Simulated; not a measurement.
# Se2Ti, HSE06: a self-consistent calculation at fixed positions

Program: an electronic-structure code (development build), plane waves with its own PAW datasets. The cell is a crystal's, with a point defect. It was generated, and needn't be a real material.

## Input

Lengths are in Å, energies in eV and positions fractional. Keys for the starting density, mixing and convergence are left out.

```yaml
crystal:
  lattice:
    - [3.612128, -0.059671, 0.050614]
    - [-1.857741, 3.062428, -0.081877]
    - [0.085941, -0.110912, 5.972527]
  atoms:
    - { symbol: Se, position: [0.044851, 0.984259, 0.014714] }
    - { symbol: Ti, position: [0.382688, 0.692787, 0.244323], spin: 1.0 }
    - { symbol: Se, position: [0.689352, 0.348987, 0.761015] }
kpoints:
  mp_grid: { grid: [6, 6, 3], shift: [0, 0, 0] }
magnetization:
  spin_polarized: true
scf:
  occupations: { method: fermi_dirac }
hamiltonian:
  pseudopotentials: { kind: paw }
  xc: hse06
basis:
  ecutwfc: 420
```

## Result

- Free energy: -13438.0832 eV per cell, -4479.3611 eV per atom (its zero depends on the PAW datasets)
- Energy extrapolated to zero smearing: -13438.0576 eV per cell
- Valence electrons: 44
- k-points at the start of the run: 56
- Spin: collinear
- Total spin moment of the cell: about 1.7 μB

Electrons near each atom are the smooth valence density's integral over a sphere (radii in Å: Se 1.40, Ti 1.40). The spheres may overlap, only waves up to 11 Å⁻¹ are summed, and the values aren't ionic charges. The spin moments are the program's own, from other spheres that don't overlap.

| Atom | Electrons | Spin moment, μB |
|---|---|---|
| Se 1 | 15.47 | -0.03 |
| Ti 2 | 10.82 | 1.08 |
| Se 3 | 15.01 | 0.11 |

Long-wave Fourier components of the smooth valence density, as its integral over the cell times exp(-iG·r), in electrons:

| h k l | d, Å | Re | Im |
|---|---|---|---|
| 0 0 1 | 5.968 | 15.6 | 2.72 |
| 1 -1 0 | 3.147 | 1.64 | -6.58 |
| 1 0 0 | 3.057 | 1.04 | 2.20 |
| 0 1 0 | 3.030 | 1.91 | -0.97 |
| 0 0 2 | 2.984 | -7.32 | -1.40 |
| 1 -1 1 | 2.834 | 23.9 | -8.09 |
| 0 1 -1 | 2.742 | -5.10 | 5.30 |
| 1 -1 -1 | 2.736 | -5.46 | -0.19 |
| 1 0 1 | 2.726 | -4.94 | -2.15 |
| 1 0 -1 | 2.716 | 23.3 | -2.57 |
| 0 1 1 | 2.663 | 23.8 | -3.81 |
| 1 -1 2 | 2.213 | 15.2 | -3.26 |
| 0 1 -2 | 2.166 | 13.4 | 4.65 |
| 1 0 2 | 2.141 | 13.0 | -8.03 |

This state isn't known to be the ground state.
